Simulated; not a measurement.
# K4Zn4As6, r2SCAN: a self-consistent calculation at fixed positions

Program: an electronic-structure code (development build), plane waves with its own PAW datasets. The cell is a known structure type with other elements put in, at an estimated volume. It was generated, and needn't be a real material.

## Input

Lengths are in Å, energies in eV and positions fractional. Keys for the starting density, mixing and convergence are left out.

```yaml
crystal:
  lattice:
    - [0.0, 4.357235, 0.0]
    - [8.234831, -2.178618, 0.0]
    - [-0.957994, 2.178618, -9.784356]
  atoms:
    - { symbol: K, position: [0.26893, 0.86953, 0.33167] }
    - { symbol: K, position: [0.73107, 0.13047, 0.66833] }
    - { symbol: K, position: [0.39225, 0.73694, 0.95244] }
    - { symbol: K, position: [0.60775, 0.26306, 0.04756] }
    - { symbol: Zn, position: [0.04089, 0.76657, 0.68479] }
    - { symbol: Zn, position: [0.95911, 0.23343, 0.31521] }
    - { symbol: Zn, position: [0.41066, 0.47289, 0.65157] }
    - { symbol: Zn, position: [0.58934, 0.52711, 0.34843] }
    - { symbol: As, position: [0.0722, 0.02698, 0.88258] }
    - { symbol: As, position: [0.9278, 0.97302, 0.11742] }
    - { symbol: As, position: [0.15243, 0.50454, 0.19968] }
    - { symbol: As, position: [0.84757, 0.49546, 0.80032] }
    - { symbol: As, position: [0.38406, 0.22939, 0.46127] }
    - { symbol: As, position: [0.61594, 0.77061, 0.53873] }
kpoints:
  mp_grid: { grid: [4, 3, 2], shift: [0.5, 0.0, 0.5] }
magnetization:
  spin_polarized: false
scf:
  occupations: { method: fermi_dirac, width: 0.0709 }
  lower_state_search: "off"
hamiltonian:
  pseudopotentials: { kind: paw }
  xc: r2scan
basis:
  ecutwfc: 500
```

## Result

- Free energy: -48664.2491 eV per cell, -3476.0178 eV per atom (its zero depends on the PAW datasets)
- Energy extrapolated to zero smearing: -48664.1711 eV per cell
- Valence electrons: 174
- k-points at the start of the run: 12
- Spin: not polarised

Electrons near each atom are the smooth valence density's integral over a sphere (radii in Å: K 1.40, Zn 1.40, As 1.40). The spheres may overlap, only waves up to 11 Å⁻¹ are summed, and the values aren't ionic charges.

| Atom | Electrons |
|---|---|
| K 1 | 7.92 |
| K 2 | 7.92 |
| K 3 | 7.89 |
| K 4 | 7.89 |
| Zn 5 | 11.14 |
| Zn 6 | 11.14 |
| Zn 7 | 11.12 |
| Zn 8 | 11.12 |
| As 9 | 13.99 |
| As 10 | 13.99 |
| As 11 | 14.02 |
| As 12 | 14.02 |
| As 13 | 14.04 |
| As 14 | 14.04 |

Long-wave Fourier components of the smooth valence density, as its integral over the cell times exp(-iG·r), in electrons:

| h k l | d, Å | Re | Im |
|---|---|---|---|
| 0 0 1 | 9.784 | -12.4 | 0.00 |
| 0 1 0 | 8.196 | -7.07 | 0.00 |
| 0 1 -1 | 6.608 | 27.6 | 0.00 |
| 0 1 1 | 6.002 | -1.17 | 0.00 |
| 0 0 2 | 4.892 | -12.0 | 0.00 |
| 0 1 -2 | 4.393 | 12.9 | 0.00 |
| 1 0 0 | 4.138 | 8.33 | 0.00 |
| 1 -1 1 | 4.138 | 8.33 | 0.00 |
| 0 2 0 | 4.098 | 9.15 | 0.00 |
| 1 -1 0 | 4.096 | 19.6 | 0.00 |
| 1 0 1 | 4.096 | 19.6 | 0.00 |
| 0 1 2 | 4.031 | 35.1 | 0.00 |
| 0 2 -1 | 3.918 | 26.5 | 0.00 |
| 0 2 1 | 3.655 | 35.0 | 0.00 |

This state isn't known to be the ground state.
